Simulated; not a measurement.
# Mg4F11K4, r2SCAN: a self-consistent calculation at fixed positions

Program: an electronic-structure code (development build), plane waves with its own PAW datasets. The cell is a crystal's, with a point defect. It was generated, and needn't be a real material.

## Input

Lengths are in Å, energies in eV and positions fractional. Keys for the starting density, mixing and convergence are left out.

```yaml
crystal:
  lattice:
    - [3.97947084, 3.97947084, 0.0]
    - [-3.97947084, 3.97947084, 0.0]
    - [0.0, 0.0, 7.95894168]
  atoms:
    - { symbol: Mg, position: [0.0, 0.0, 0.0] }
    - { symbol: Mg, position: [0.0, 0.0, 0.5] }
    - { symbol: Mg, position: [0.5, 0.5, 0.0], spin: 0.5 }
    - { symbol: Mg, position: [0.5, 0.5, 0.5], spin: 0.5 }
    - { symbol: F, position: [0.25, 0.75, 0.0] }
    - { symbol: F, position: [0.25, 0.75, 0.5] }
    - { symbol: F, position: [0.75, 0.25, 0.0] }
    - { symbol: F, position: [0.75, 0.25, 0.5] }
    - { symbol: F, position: [0.25, 0.25, 0.0] }
    - { symbol: F, position: [0.25, 0.25, 0.5] }
    - { symbol: F, position: [0.75, 0.75, 0.0] }
    - { symbol: F, position: [0.75, 0.75, 0.5] }
    - { symbol: F, position: [0.0, 0.0, 0.25] }
    - { symbol: F, position: [0.0, 0.0, 0.75] }
    - { symbol: F, position: [0.5, 0.5, 0.25] }
    - { symbol: K, position: [0.5, 0.0, 0.25] }
    - { symbol: K, position: [0.5, 0.0, 0.75] }
    - { symbol: K, position: [0.0, 0.5, 0.25] }
    - { symbol: K, position: [0.0, 0.5, 0.75] }
kpoints:
  mp_grid: { grid: [3, 3, 3], shift: [0.5, 0.5, 0.0] }
magnetization:
  spin_polarized: true
scf:
  occupations: { method: fermi_dirac }
hamiltonian:
  pseudopotentials: { kind: paw }
  xc: r2scan
basis:
  ecutwfc: 500
```

## Result

- Free energy: -22815.2365 eV per cell, -1200.8019 eV per atom (its zero depends on the PAW datasets)
- Energy extrapolated to zero smearing: -22815.2353 eV per cell
- Valence electrons: 153
- k-points at the start of the run: 6
- Spin: collinear
- Total spin moment of the cell: about 1.0 μB

Electrons near each atom are the smooth valence density's integral over a sphere (radii in Å: Mg 1.40, F 0.96, K 1.40). The spheres may overlap, only waves up to 11 Å⁻¹ are summed, and the values aren't ionic charges. The spin moments are the program's own, from other spheres that don't overlap.

| Atom | Electrons | Spin moment, μB |
|---|---|---|
| Mg 1 | 9.88 | 0.00 |
| Mg 2 | 9.88 | 0.00 |
| Mg 3 | 9.68 | 0.02 |
| Mg 4 | 9.68 | 0.02 |
| F 5 | 6.78 | 0.01 |
| F 6 | 6.78 | 0.01 |
| F 7 | 6.78 | 0.01 |
| F 8 | 6.78 | 0.01 |
| F 9 | 6.78 | 0.01 |
| F 10 | 6.78 | 0.01 |
| F 11 | 6.78 | 0.01 |
| F 12 | 6.78 | 0.01 |
| F 13 | 6.79 | 0.00 |
| F 14 | 6.79 | 0.00 |
| F 15 | 6.79 | 0.00 |
| K 16 | 7.86 | 0.00 |
| K 17 | 7.87 | 0.03 |
| K 18 | 7.86 | 0.00 |
| K 19 | 7.87 | 0.03 |

Long-wave Fourier components of the smooth valence density, as its integral over the cell times exp(-iG·r), in electrons:

| h k l | d, Å | Re | Im |
|---|---|---|---|
| 0 0 1 | 7.959 | 0.00 | -6.74 |
| 0 1 0 | 5.628 | 6.52 | 0.00 |
| 1 0 0 | 5.628 | 6.52 | 0.00 |
| 0 1 1 | 4.595 | 0.00 | 6.29 |
| 0 1 -1 | 4.595 | 0.00 | -6.29 |
| 1 0 1 | 4.595 | 0.00 | 6.29 |
| 1 0 -1 | 4.595 | 0.00 | -6.29 |
| 0 0 2 | 3.979 | 37.3 | 0.00 |
| 1 1 0 | 3.979 | 25.2 | 0.00 |
| 1 -1 0 | 3.979 | 25.2 | 0.00 |
| 1 1 1 | 3.559 | 0.00 | -5.87 |
| 1 1 -1 | 3.559 | 0.00 | 5.87 |
| 1 -1 1 | 3.559 | 0.00 | -5.87 |
| 1 -1 -1 | 3.559 | 0.00 | 5.87 |

This state isn't known to be the ground state.
